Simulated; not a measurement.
# CoF6Sn, PBE: a self-consistent calculation at fixed positions

Program: an electronic-structure code (development build), plane waves with its own PAW datasets. The cell is a known structure type with other elements put in, at an estimated volume. It was generated, and needn't be a real material.

## Input

Lengths are in Å, energies in eV and positions fractional. Keys for the starting density, mixing and convergence are left out.

```yaml
crystal:
  lattice:
    - [5.087336, 0.0, 0.0]
    - [-2.543668, 4.405764, 0.0]
    - [-2.543668, 1.468588, 4.486853]
  atoms:
    - { symbol: Co, position: [0.5, 0.5, 0.5] }
    - { symbol: F, position: [0.421, 0.981, 0.249] }
    - { symbol: F, position: [0.019, 0.191, 0.249] }
    - { symbol: F, position: [0.809, 0.579, 0.249] }
    - { symbol: F, position: [0.579, 0.019, 0.751] }
    - { symbol: F, position: [0.981, 0.809, 0.751] }
    - { symbol: F, position: [0.191, 0.421, 0.751] }
    - { symbol: Sn, position: [0.0, 0.0, 0.0] }
kpoints:
  mp_grid: { grid: [4, 4, 4], shift: [0.0, 0.0, 0.0] }
magnetization:
  spin_polarized: false
scf:
  occupations: { method: fermi_dirac }
  lower_state_search: "off"
hamiltonian:
  pseudopotentials: { kind: paw }
  xc: pbe
basis:
  ecutwfc: 420
```

## Result

- Free energy: -15997.6197 eV per cell, -1999.7025 eV per atom (its zero depends on the PAW datasets)
- Energy extrapolated to zero smearing: -15997.4708 eV per cell
- Valence electrons: 73
- k-points at the start of the run: 14
- Spin: not polarised

Electrons near each atom are the smooth valence density's integral over a sphere (radii in Å: Co 1.39, F 0.96, Sn 1.40). The spheres may overlap, only waves up to 11 Å⁻¹ are summed, and the values aren't ionic charges.

| Atom | Electrons |
|---|---|
| Co 1 | 15.62 |
| F 2 | 6.72 |
| F 3 | 6.72 |
| F 4 | 6.72 |
| F 5 | 6.72 |
| F 6 | 6.72 |
| F 7 | 6.72 |
| Sn 8 | 13.26 |

Long-wave Fourier components of the smooth valence density, as its integral over the cell times exp(-iG·r), in electrons:

| h k l | d, Å | Re | Im |
|---|---|---|---|
| 0 0 1 | 4.487 | -3.78 | 0.00 |
| 1 0 0 | 4.187 | 1.82 | 0.00 |
| 1 -1 -1 | 4.187 | 1.82 | 0.00 |
| 0 1 0 | 4.187 | 1.82 | 0.00 |
| 1 0 -1 | 3.686 | 18.7 | 0.00 |
| 1 -1 0 | 3.686 | 18.7 | 0.00 |
| 0 1 1 | 3.686 | 18.7 | 0.00 |
| 0 1 -1 | 2.674 | 22.5 | 0.00 |
| 1 0 1 | 2.674 | 22.5 | 0.00 |
| 1 -1 -2 | 2.674 | 22.5 | 0.00 |
| 2 -1 -1 | 2.544 | 5.27 | 0.00 |
| 1 1 0 | 2.544 | 5.27 | 0.00 |
| 1 -2 -1 | 2.544 | 5.27 | 0.00 |
| 0 1 2 | 2.297 | -8.81 | 0.00 |

This state isn't known to be the ground state.
